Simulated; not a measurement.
# ZrInAu2, PBE: a self-consistent calculation at fixed positions

Program: an electronic-structure code (development build), plane waves with its own PAW datasets. The cell is disordered. It was generated, and needn't be a real material.

## Input

Lengths are in Å, energies in eV and positions fractional. Keys for the starting density, mixing and convergence are left out.

```yaml
crystal:
  lattice:
    - [3.886773, -0.672519, -0.501682]
    - [-0.861394, 5.505831, -0.962119]
    - [-0.735993, 0.125949, 3.836982]
  atoms:
    - { symbol: Zr, position: [0.981669, 0.549402, 0.994126] }
    - { symbol: In, position: [0.736185, 0.868733, 0.368775] }
    - { symbol: Au, position: [0.434135, 0.290486, 0.325257] }
    - { symbol: Au, position: [0.422228, 0.003605, 0.785411] }
kpoints:
  mp_grid: { grid: [5, 4, 5], shift: [0.0, 0.5, 0.5] }
magnetization:
  spin_polarized: false
scf:
  occupations: { method: fermi_dirac }
  lower_state_search: "off"
hamiltonian:
  pseudopotentials: { kind: paw }
  xc: pbe
basis:
  ecutwfc: 420
```

## Result

- Free energy: -36079.4614 eV per cell, -9019.8653 eV per atom (its zero depends on the PAW datasets)
- Energy extrapolated to zero smearing: -36079.4249 eV per cell
- Valence electrons: 63
- k-points at the start of the run: 50
- Spin: not polarised

Electrons near each atom are the smooth valence density's integral over a sphere (radii in Å: Zr 1.40, In 1.40, Au 1.40). The spheres may overlap, only waves up to 11 Å⁻¹ are summed, and the values aren't ionic charges.

| Atom | Electrons |
|---|---|
| Zr 1 | 10.02 |
| In 2 | 11.94 |
| Au 3 | 18.14 |
| Au 4 | 18.31 |

Long-wave Fourier components of the smooth valence density, as its integral over the cell times exp(-iG·r), in electrons:

| h k l | d, Å | Re | Im |
|---|---|---|---|
| 0 1 0 | 5.278 | 10.4 | -5.28 |
| 0 0 1 | 3.622 | -1.98 | -5.01 |
| 1 -1 0 | 3.566 | -3.91 | -13.5 |
| 1 0 0 | 3.544 | -17.8 | -2.21 |
| 0 1 -1 | 3.347 | 0.51 | -7.55 |
| 1 0 -1 | 3.172 | 2.36 | -3.79 |
| 1 -1 -1 | 2.872 | -15.2 | 16.4 |
| 0 1 1 | 2.722 | -9.75 | 12.0 |
| 0 2 0 | 2.639 | 4.79 | 8.39 |
| 1 1 -1 | 2.588 | -18.7 | -3.60 |
| 1 -2 0 | 2.587 | 7.46 | 6.25 |
| 1 1 0 | 2.562 | -20.1 | 10.2 |
| 0 2 -1 | 2.397 | 0.68 | -25.2 |
| 1 -1 1 | 2.304 | -9.21 | -17.5 |

This state isn't known to be the ground state.
